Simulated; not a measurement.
# Rb3Cl6Sc, HSE06: a self-consistent calculation at fixed positions

Program: an electronic-structure code (development build), plane waves with its own PAW datasets. The cell is strained, with displaced atoms. It was generated, and needn't be a real material.

## Input

Lengths are in Å, energies in eV and positions fractional. Keys for the starting density, mixing and convergence are left out.

```yaml
crystal:
  lattice:
    - [-0.109835, 5.24038, 5.322102]
    - [5.46466, -0.149208, 5.361475]
    - [5.297865, 5.112959, 0.017586]
  atoms:
    - { symbol: Rb, position: [0.209413, 0.288379, 0.218622] }
    - { symbol: Rb, position: [0.675442, 0.737708, 0.743914] }
    - { symbol: Rb, position: [0.533162, 0.480414, 0.46976] }
    - { symbol: Cl, position: [0.228942, 0.761392, 0.735202] }
    - { symbol: Cl, position: [0.769266, 0.252799, 0.775062] }
    - { symbol: Cl, position: [0.795649, 0.218099, 0.24501] }
    - { symbol: Cl, position: [0.167262, 0.759257, 0.302183] }
    - { symbol: Cl, position: [0.76112, 0.808182, 0.217969] }
    - { symbol: Cl, position: [0.20628, 0.232712, 0.791898] }
    - { symbol: Sc, position: [0.034095, 0.006861, 0.99414] }
kpoints:
  mp_grid: { grid: [2, 2, 2], shift: [0, 0, 0] }
magnetization:
  spin_polarized: false
scf:
  occupations: { method: fermi_dirac }
hamiltonian:
  pseudopotentials: { kind: paw }
  xc: hse06
basis:
  ecutwfc: 420
```

## Result

The hybrid ran on the mesh above. Its free energy and density were then corrected to a 3×3×3 mesh, by adding the change that a PBE run showed between the two meshes.

- Free energy: -18446.0517 eV per cell, -1844.6052 eV per atom (its zero depends on the PAW datasets)
- Valence electrons: 80
- k-points at the start of the run: 8
- Spin: not polarised

Electrons near each atom are the smooth valence density's integral over a sphere (radii in Å: Rb 1.40, Cl 1.28, Sc 1.40). The spheres may overlap, only waves up to 11 Å⁻¹ are summed, and the values aren't ionic charges.

| Atom | Electrons |
|---|---|
| Rb 1 | 7.43 |
| Rb 2 | 7.44 |
| Rb 3 | 7.58 |
| Cl 4 | 6.24 |
| Cl 5 | 6.28 |
| Cl 6 | 6.32 |
| Cl 7 | 6.30 |
| Cl 8 | 6.28 |
| Cl 9 | 6.39 |
| Sc 10 | 9.74 |

Long-wave Fourier components of the smooth valence density, as its integral over the cell times exp(-iG·r), in electrons:

| h k l | d, Å | Re | Im |
|---|---|---|---|
| 0 1 0 | 6.300 | 4.49 | -1.27 |
| 1 0 0 | 6.239 | 8.87 | -0.06 |
| 1 1 1 | 6.069 | 7.59 | -1.91 |
| 0 0 1 | 6.044 | 4.56 | -0.80 |
| 0 1 1 | 5.430 | 12.9 | -5.01 |
| 1 1 0 | 5.333 | 14.6 | -4.44 |
| 1 0 1 | 5.246 | 14.8 | -6.63 |
| 1 -1 0 | 3.874 | 13.9 | 2.96 |
| 1 2 1 | 3.825 | 13.3 | 1.85 |
| 1 0 -1 | 3.785 | 12.4 | 2.42 |
| 0 1 -1 | 3.747 | 14.5 | -4.04 |
| 2 1 1 | 3.733 | 11.4 | 1.74 |
| 1 1 2 | 3.679 | 12.5 | 6.36 |
| 0 2 1 | 3.318 | 5.55 | -3.70 |

This state isn't known to be the ground state.
